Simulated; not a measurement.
# Ca2ClF2, PBE: a self-consistent calculation at fixed positions

Program: an electronic-structure code (development build), plane waves with its own PAW datasets. The cell is a crystal's, with a point defect. It was generated, and needn't be a real material.

## Input

Lengths are in Å, energies in eV and positions fractional. Keys for the starting density, mixing and convergence are left out.

```yaml
crystal:
  lattice:
    - [3.979348, 0.090984, 0.072226]
    - [0.090984, 4.012296, -0.087761]
    - [0.126461, -0.153661, 7.153072]
  atoms:
    - { symbol: Ca, position: [0.23969, 0.211784, 0.206286] }
    - { symbol: Ca, position: [0.76753, 0.774908, 0.800467] }
    - { symbol: Cl, position: [0.232468, 0.244546, 0.665274] }
    - { symbol: F, position: [0.782388, 0.256018, 0.996582] }
    - { symbol: F, position: [0.312713, 0.7225, 0.004927] }
kpoints:
  mp_grid: { grid: [5, 5, 3], shift: [0.0, 0.5, 0.5] }
magnetization:
  spin_polarized: false
scf:
  occupations: { method: fermi_dirac }
  lower_state_search: "off"
hamiltonian:
  pseudopotentials: { kind: paw }
  xc: pbe
basis:
  ecutwfc: 420
```

## Result

- Free energy: -6338.6718 eV per cell, -1267.7344 eV per atom (its zero depends on the PAW datasets)
- Energy extrapolated to zero smearing: -6338.6462 eV per cell
- Valence electrons: 41
- k-points at the start of the run: 38
- Spin: not polarised

Electrons near each atom are the smooth valence density's integral over a sphere (radii in Å: Ca 1.40, Cl 1.28, F 0.96). The spheres may overlap, only waves up to 11 Å⁻¹ are summed, and the values aren't ionic charges.

| Atom | Electrons |
|---|---|
| Ca 1 | 8.30 |
| Ca 2 | 8.36 |
| Cl 3 | 6.24 |
| F 4 | 6.70 |
| F 5 | 6.70 |

Long-wave Fourier components of the smooth valence density, as its integral over the cell times exp(-iG·r), in electrons:

| h k l | d, Å | Re | Im |
|---|---|---|---|
| 0 0 1 | 7.144 | 15.4 | 5.18 |
| 0 1 0 | 4.006 | 1.55 | -4.75 |
| 1 0 0 | 3.974 | 0.60 | -4.38 |
| 0 0 2 | 3.572 | -0.63 | -3.38 |
| 0 1 -1 | 3.563 | 7.11 | 2.72 |
| 1 0 1 | 3.529 | -9.51 | 3.54 |
| 0 1 1 | 3.430 | -8.17 | 1.96 |
| 1 0 -1 | 3.419 | 7.38 | 1.88 |
| 1 1 0 | 2.890 | -3.17 | -3.19 |
| 1 -1 0 | 2.758 | 3.79 | 3.28 |
| 0 1 -2 | 2.727 | 4.99 | 1.76 |
| 1 0 2 | 2.707 | -10.7 | 2.01 |
| 1 1 -1 | 2.684 | 11.1 | 0.39 |
| 1 1 1 | 2.674 | 6.29 | -4.71 |

This state isn't known to be the ground state.
